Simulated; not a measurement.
# CsF3Pb, r2SCAN: a self-consistent calculation at fixed positions

Program: an electronic-structure code (development build), plane waves with its own PAW datasets. The cell is disordered. It was generated, and needn't be a real material.

## Input

Lengths are in Å, energies in eV and positions fractional. Keys for the starting density, mixing and convergence are left out.

```yaml
crystal:
  lattice:
    - [3.992081, 0.05941, 0.350231]
    - [0.538305, 5.347001, -0.431622]
    - [-0.161786, 0.735993, 5.157478]
  atoms:
    - { symbol: Cs, position: [0.889424, 0.399135, 0.371987] }
    - { symbol: F, position: [0.250945, 0.305253, 0.861456] }
    - { symbol: F, position: [0.413507, 0.983554, 0.519895] }
    - { symbol: F, position: [0.546908, 0.531418, 0.879298] }
    - { symbol: Pb, position: [0.142828, 0.882115, 0.928662] }
kpoints:
  mp_grid: { grid: [5, 4, 4], shift: [0.0, 0.0, 0.5] }
magnetization:
  spin_polarized: false
scf:
  occupations: { method: gaussian, width: 0.1248 }
  lower_state_search: "off"
hamiltonian:
  pseudopotentials: { kind: paw }
  xc: r2scan
basis:
  ecutwfc: 500
```

## Result

- Free energy: -20037.1729 eV per cell, -4007.4346 eV per atom (its zero depends on the PAW datasets)
- Energy extrapolated to zero smearing: -20037.1729 eV per cell
- Valence electrons: 44
- k-points at the start of the run: 40
- Spin: not polarised

Electrons near each atom are the smooth valence density's integral over a sphere (radii in Å: Cs 1.40, F 0.96, Pb 1.40). The spheres may overlap, only waves up to 11 Å⁻¹ are summed, and the values aren't ionic charges.

| Atom | Electrons |
|---|---|
| Cs 1 | 6.69 |
| F 2 | 6.70 |
| F 3 | 6.66 |
| F 4 | 6.69 |
| Pb 5 | 11.74 |

Long-wave Fourier components of the smooth valence density, as the integral over the cell of the density times exp(-iG·r), in electrons:

| h k l | d, Å | Re | Im |
|---|---|---|---|
| 0 1 0 | 5.353 | 0.94 | -0.54 |
| 0 0 1 | 5.197 | 8.11 | 10.8 |
| 1 0 0 | 3.979 | -1.86 | -11.9 |
| 0 1 1 | 3.829 | -4.31 | 4.38 |
| 0 1 -1 | 3.635 | -2.66 | 3.35 |
| 1 1 0 | 3.366 | 2.13 | -9.25 |
| 1 0 1 | 3.242 | 11.6 | -10.9 |
| 1 0 -1 | 3.083 | -3.86 | -2.27 |
| 1 -1 0 | 3.045 | 2.27 | -8.80 |
| 1 1 1 | 2.929 | 10.8 | 5.90 |
| 1 1 -1 | 2.731 | 11.2 | 1.11 |
| 0 2 0 | 2.676 | 6.99 | 11.0 |
| 1 -1 1 | 2.639 | 14.5 | 5.11 |
| 1 -1 -1 | 2.616 | 10.6 | -10.8 |

This state isn't known to be the ground state.
